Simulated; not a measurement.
# Co2F4NAu3, PBE: a self-consistent calculation at fixed positions

Program: an electronic-structure code (development build), plane waves with its own PAW datasets. The cell is a stack of two films. It was generated, and needn't be a real material.

## Input

Lengths are in Å, energies in eV and positions fractional. Keys for the starting density, mixing and convergence are left out.

```yaml
crystal:
  lattice:
    - [4.485678, 0.036594, -0.105666]
    - [0.036594, 4.436112, 0.000487]
    - [-0.198885, 0.000917, 8.306558]
  atoms:
    - { symbol: Co, position: [0.279343, 0.771298, 0.100029] }
    - { symbol: Co, position: [0.756002, 0.263799, 0.304397] }
    - { symbol: F, position: [0.563559, 0.091853, 0.10505] }
    - { symbol: F, position: [0.446665, 0.554899, 0.293874] }
    - { symbol: F, position: [0.956295, 0.469788, 0.102138] }
    - { symbol: F, position: [0.044546, 0.95623, 0.293096] }
    - { symbol: "N", position: [0.67146, 0.809707, 0.804509] }
    - { symbol: Au, position: [0.668101, 0.289082, 0.812807] }
    - { symbol: Au, position: [0.180522, 0.812316, 0.820542] }
    - { symbol: Au, position: [0.661277, 0.781015, 0.59066] }
kpoints:
  mp_grid: { grid: [4, 4, 2], shift: [0.5, 0.5, 0.5] }
magnetization:
  spin_polarized: false
scf:
  occupations: { method: cold, width: 0.0301 }
  lower_state_search: "off"
hamiltonian:
  pseudopotentials: { kind: paw }
  xc: pbe
basis:
  ecutwfc: 420
```

## Result

- Free energy: -53307.5320 eV per cell, -5330.7532 eV per atom (its zero depends on the PAW datasets)
- Energy extrapolated to zero smearing: -53307.5310 eV per cell
- Valence electrons: 124
- k-points at the start of the run: 16
- Spin: not polarised

Electrons near each atom are the smooth valence density's integral over a sphere (radii in Å: Co 1.39, F 0.96, N 1.02, Au 1.40). The spheres may overlap, only waves up to 11 Å⁻¹ are summed, and the values aren't ionic charges.

| Atom | Electrons |
|---|---|
| Co 1 | 16.67 |
| Co 2 | 16.64 |
| F 3 | 6.67 |
| F 4 | 6.68 |
| F 5 | 6.64 |
| F 6 | 6.67 |
| N 7 | 4.99 |
| Au 8 | 17.76 |
| Au 9 | 17.83 |
| Au 10 | 18.13 |

Long-wave Fourier components of the smooth valence density, as its integral over the cell times exp(-iG·r), in electrons:

| h k l | d, Å | Re | Im |
|---|---|---|---|
| 0 0 1 | 8.300 | 15.9 | 0.24 |
| 1 0 0 | 4.481 | -12.6 | 16.3 |
| 0 1 0 | 4.436 | 6.39 | 16.8 |
| 0 0 2 | 4.150 | -30.3 | 0.79 |
| 1 0 -1 | 4.024 | 9.30 | -15.3 |
| 0 1 1 | 3.913 | -13.7 | 6.08 |
| 0 1 -1 | 3.911 | 14.3 | -3.54 |
| 1 0 1 | 3.867 | -1.92 | -27.0 |
| 1 1 0 | 3.179 | 37.1 | -4.38 |
| 1 -1 0 | 3.127 | -33.3 | -7.38 |
| 1 0 -2 | 3.120 | 4.61 | -15.4 |
| 0 1 2 | 3.032 | 22.3 | 12.0 |
| 0 1 -2 | 3.029 | -22.1 | 14.7 |
| 1 1 -1 | 3.002 | 16.7 | 15.9 |

This state isn't known to be the ground state.
